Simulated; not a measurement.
# Pd, a composed functional: a self-consistent calculation at fixed positions

Program: an electronic-structure code (development build), plane waves with its own PAW datasets. The system is an isolated atom, molecule or cluster in a periodic box.

## Input

Lengths are in Å, energies in eV and positions fractional. Keys for the starting density, mixing and convergence are left out.

```yaml
crystal:
  lattice:
    - [10.17385, 0.0, 0.0]
    - [0.0, 9.495896, 0.0]
    - [0.0, 0.0, 9.381859]
  atoms:
    - { symbol: Pd, position: [0.9077, 0.398305, 0.93025] }
kpoints:
  mp_grid: { grid: [1, 1, 1], shift: [0.0, 0.0, 0.0] }
magnetization:
  spin_polarized: false
scf:
  occupations: { method: fermi_dirac, width: 0.0168 }
  lower_state_search: "off"
hamiltonian:
  pseudopotentials: { kind: paw }
  xc: { exchange: { pbe: 0.19, slater: 0.81 }, correlation: pbe }
basis:
  ecutwfc: 420
```

## Result

- Free energy: -6821.2143 eV per cell, -6821.2143 eV per atom (its zero depends on the PAW datasets)
- Energy extrapolated to zero smearing: -6821.2143 eV per cell
- Valence electrons: 18
- k-points at the start of the run: 1
- Spin: not polarised

Electrons near each atom are the smooth valence density's integral over a sphere (radii in Å: Pd 1.40). The spheres may overlap, only waves up to 11 Å⁻¹ are summed, and the values aren't ionic charges.

| Atom | Electrons |
|---|---|
| Pd 1 | 17.00 |

Long-wave Fourier components of the smooth valence density, as its integral over the cell times exp(-iG·r), in electrons:

| h k l | d, Å | Re | Im |
|---|---|---|---|
| 1 0 0 | 10.174 | 14.5 | 9.47 |
| 0 1 0 | 9.496 | -13.8 | -10.2 |
| 0 0 1 | 9.382 | 15.5 | 7.28 |
| 1 1 0 | 6.942 | -5.69 | -15.5 |
| 1 -1 0 | 6.942 | -16.5 | 0.97 |
| 1 0 1 | 6.897 | 8.66 | 14.0 |
| 1 0 -1 | 6.897 | 16.3 | 2.33 |
| 0 1 1 | 6.674 | -7.77 | -14.4 |
| 0 1 -1 | 6.674 | -16.1 | -3.27 |
| 1 1 1 | 5.580 | 1.36 | -15.7 |
| 1 1 -1 | 5.580 | -11.2 | -11.1 |
| 1 -1 1 | 5.580 | -14.7 | -5.84 |
| 1 -1 -1 | 5.580 | -13.9 | 7.53 |
| 2 0 0 | 5.087 | 6.15 | 14.1 |

This state isn't known to be the ground state.
